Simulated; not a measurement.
# LiZnZr2F11, r2SCAN: a self-consistent calculation at fixed positions

Program: an electronic-structure code (development build), plane waves with its own PAW datasets. The cell is a known structure type with other elements put in, at an estimated volume. It was generated, and needn't be a real material.

## Input

Lengths are in Å, energies in eV and positions fractional. Keys for the starting density, mixing and convergence are left out.

```yaml
crystal:
  lattice:
    - [4.460705, 3.309077, 0.0]
    - [4.460705, -3.309077, 0.0]
    - [3.36735, 0.0, -6.849389]
  atoms:
    - { symbol: Li, position: [0.0, 0.0, 0.0] }
    - { symbol: Zn, position: [0.0, 0.0, 0.5] }
    - { symbol: Zr, position: [0.50534, 0.50534, 0.76385] }
    - { symbol: Zr, position: [0.49466, 0.49466, 0.23615] }
    - { symbol: F, position: [0.5, 0.5, 0.5] }
    - { symbol: F, position: [0.3293, 0.6707, 0.0] }
    - { symbol: F, position: [0.6707, 0.3293, 0.0] }
    - { symbol: F, position: [0.2472, 0.2472, 0.3502] }
    - { symbol: F, position: [0.7528, 0.7528, 0.6498] }
    - { symbol: F, position: [0.267, 0.267, 0.8911] }
    - { symbol: F, position: [0.733, 0.733, 0.1089] }
    - { symbol: F, position: [0.222, 0.8098, 0.6862] }
    - { symbol: F, position: [0.1902, 0.778, 0.3138] }
    - { symbol: F, position: [0.778, 0.1902, 0.3138] }
    - { symbol: F, position: [0.8098, 0.222, 0.6862] }
kpoints:
  mp_grid: { grid: [4, 4, 3], shift: [0.5, 0.5, 0.0] }
magnetization:
  spin_polarized: false
scf:
  occupations: { method: fermi_dirac }
  lower_state_search: "off"
hamiltonian:
  pseudopotentials: { kind: paw }
  xc: r2scan
basis:
  ecutwfc: 500
```

## Result

- Free energy: -20850.4415 eV per cell, -1390.0294 eV per atom (its zero depends on the PAW datasets)
- Energy extrapolated to zero smearing: -20850.4415 eV per cell
- Valence electrons: 116
- k-points at the start of the run: 16
- Spin: not polarised

Electrons near each atom are the smooth valence density's integral over a sphere (radii in Å: Li 1.40, Zn 1.40, Zr 1.40, F 0.96). The spheres may overlap, only waves up to 11 Å⁻¹ are summed, and the values aren't ionic charges.

| Atom | Electrons |
|---|---|
| Li 1 | 2.55 |
| Zn 2 | 11.62 |
| Zr 3 | 10.60 |
| Zr 4 | 10.60 |
| F 5 | 6.84 |
| F 6 | 6.82 |
| F 7 | 6.82 |
| F 8 | 6.80 |
| F 9 | 6.80 |
| F 10 | 6.79 |
| F 11 | 6.79 |
| F 12 | 6.79 |
| F 13 | 6.79 |
| F 14 | 6.79 |
| F 15 | 6.79 |

Long-wave Fourier components of the smooth valence density, as its integral over the cell times exp(-iG·r), in electrons:

| h k l | d, Å | Re | Im |
|---|---|---|---|
| 0 0 1 | 6.849 | -7.88 | 0.00 |
| 0 1 0 | 5.101 | -11.7 | 0.00 |
| 1 0 0 | 5.101 | -11.7 | 0.00 |
| 0 1 1 | 4.786 | -15.1 | 0.00 |
| 1 0 1 | 4.786 | -15.1 | 0.00 |
| 1 1 1 | 4.405 | -8.15 | 0.00 |
| 1 1 0 | 4.003 | 44.5 | 0.00 |
| 0 1 -1 | 3.631 | -9.73 | 0.00 |
| 1 0 -1 | 3.631 | -9.73 | 0.00 |
| 1 1 2 | 3.465 | -4.66 | 0.00 |
| 0 0 2 | 3.425 | -2.18 | 0.00 |
| 1 -1 0 | 3.309 | 26.2 | 0.00 |
| 0 1 2 | 3.306 | 28.9 | 0.00 |
| 1 0 2 | 3.306 | 28.9 | 0.00 |

This state isn't known to be the ground state.
